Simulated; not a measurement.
# Se2Cr, r2SCAN0: a self-consistent calculation at fixed positions

Program: an electronic-structure code (development build), plane waves with its own PAW datasets. The cell is a known structure type with other elements put in, at an estimated volume. It was generated, and needn't be a real material.

## Input

Lengths are in Å, energies in eV and positions fractional. Keys for the starting density, mixing and convergence are left out.

```yaml
crystal:
  lattice:
    - [3.515248, 0.0, 0.0]
    - [-1.757624, 3.044296, 0.0]
    - [0.0, 0.0, 5.867332]
  atoms:
    - { symbol: Se, position: [0.3333, 0.6667, 0.25] }
    - { symbol: Se, position: [0.6667, 0.3333, 0.75] }
    - { symbol: Cr, position: [0.0, 0.0, 0.0], spin: 3.0 }
kpoints:
  mp_grid: { grid: [4, 4, 2], shift: [0, 0, 0] }
magnetization:
  spin_polarized: true
scf:
  occupations: { method: methfessel_paxton, width: 0.014 }
hamiltonian:
  pseudopotentials: { kind: paw }
  xc: r2scan0
basis:
  ecutwfc: 500
```

## Result

The hybrid ran on the mesh above. Its free energy and density were then corrected to a 6×6×3 mesh, by adding the change that an r2SCAN run showed between the two meshes.

- Free energy: -14337.6608 eV per cell, -4779.2203 eV per atom (its zero depends on the PAW datasets)
- Valence electrons: 46
- k-points at the start of the run: 14
- Spin: collinear
- Total spin moment of the cell: about 2.2 μB

Electrons near each atom are the smooth valence density's integral over a sphere (radii in Å: Se 1.40, Cr 1.40). The spheres may overlap, only waves up to 11 Å⁻¹ are summed, and the values aren't ionic charges. The spin moments are the program's own, from other spheres that don't overlap.

| Atom | Electrons | Spin moment, μB |
|---|---|---|
| Se 1 | 15.02 | -0.33 |
| Se 2 | 15.02 | -0.33 |
| Cr 3 | 13.36 | 2.98 |

Long-wave Fourier components of the smooth valence density, as its integral over the cell times exp(-iG·r), in electrons:

| h k l | d, Å | Re | Im |
|---|---|---|---|
| 0 0 1 | 5.867 | 12.3 | 0.00 |
| 1 0 0 | 3.044 | -1.54 | 0.00 |
| 0 1 0 | 3.044 | -1.54 | 0.00 |
| 1 -1 0 | 3.044 | -1.56 | 0.00 |
| 0 0 2 | 2.934 | -12.2 | 0.00 |
| 0 1 1 | 2.702 | 26.1 | 0.00 |
| 0 1 -1 | 2.702 | -8.88 | 0.00 |
| 1 0 1 | 2.702 | -8.88 | 0.00 |
| 1 0 -1 | 2.702 | 26.1 | 0.00 |
| 1 -1 1 | 2.702 | 26.2 | 0.00 |
| 1 -1 -1 | 2.702 | -8.86 | 0.00 |
| 1 0 2 | 2.112 | 15.1 | 0.00 |
| 1 0 -2 | 2.112 | 15.2 | 0.00 |
| 0 1 2 | 2.112 | 15.2 | 0.00 |

This state isn't known to be the ground state.
